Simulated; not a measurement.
# Sc2Fe4, r2SCAN: a self-consistent calculation at fixed positions

Program: an electronic-structure code (development build), plane waves with its own PAW datasets. The cell is a known structure type with other elements put in, then strained and with its atoms displaced. It was generated, and needn't be a real material.

## Input

Lengths are in Å, energies in eV and positions fractional. Keys for the starting density, mixing and convergence are left out.

```yaml
crystal:
  lattice:
    - [0.027315, 3.543478, 3.496657]
    - [3.578502, 0.010397, 3.513575]
    - [3.590557, 3.572451, -0.001658]
  atoms:
    - { symbol: Sc, position: [0.015278, 0.967885, 0.003366] }
    - { symbol: Sc, position: [0.240157, 0.20856, 0.301468] }
    - { symbol: Fe, position: [0.6531, 0.558908, 0.630864] }
    - { symbol: Fe, position: [0.143419, 0.614021, 0.593807] }
    - { symbol: Fe, position: [0.630036, 0.663166, 0.088693] }
    - { symbol: Fe, position: [0.631555, 0.122762, 0.601009] }
kpoints:
  mp_grid: { grid: [5, 5, 5], shift: [0.5, 0.0, 0.0] }
magnetization:
  spin_polarized: false
scf:
  occupations: { method: fermi_dirac, width: 0.108 }
  lower_state_search: "off"
hamiltonian:
  pseudopotentials: { kind: paw }
  xc: r2scan
basis:
  ecutwfc: 500
```

## Result

- Free energy: -22222.3955 eV per cell, -3703.7326 eV per atom (its zero depends on the PAW datasets)
- Energy extrapolated to zero smearing: -22222.1892 eV per cell
- Valence electrons: 86
- k-points at the start of the run: 63
- Spin: not polarised

Electrons near each atom are the smooth valence density's integral over a sphere (radii in Å: Sc 1.40, Fe 1.40). The spheres may overlap, only waves up to 11 Å⁻¹ are summed, and the values aren't ionic charges.

| Atom | Electrons |
|---|---|
| Sc 1 | 9.59 |
| Sc 2 | 9.63 |
| Fe 3 | 15.88 |
| Fe 4 | 15.89 |
| Fe 5 | 15.84 |
| Fe 6 | 15.92 |

Long-wave Fourier components of the smooth valence density, as the integral over the cell of the density times exp(-iG·r), in electrons:

| h k l | d, Å | Re | Im |
|---|---|---|---|
| 0 0 1 | 4.107 | -14.1 | 10.2 |
| 1 1 1 | 4.104 | -10.6 | -10.4 |
| 0 1 0 | 4.089 | -9.93 | 9.55 |
| 1 0 0 | 4.063 | -9.02 | 11.2 |
| 0 1 1 | 3.571 | 5.93 | 2.92 |
| 1 0 1 | 3.553 | -4.56 | 1.10 |
| 1 1 0 | 3.506 | 0.85 | -0.73 |
| 1 1 2 | 2.533 | 9.70 | 1.25 |
| 1 2 1 | 2.507 | 11.5 | -5.08 |
| 1 -1 0 | 2.505 | 8.43 | -3.74 |
| 0 1 -1 | 2.502 | 9.62 | 13.2 |
| 1 0 -1 | 2.496 | 10.6 | 4.00 |
| 2 1 1 | 2.489 | 10.4 | -0.26 |
| 1 2 2 | 2.157 | 18.4 | -12.8 |

This state isn't known to be the ground state. Spin polarisation was switched off, and a magnetic state may lie much lower.
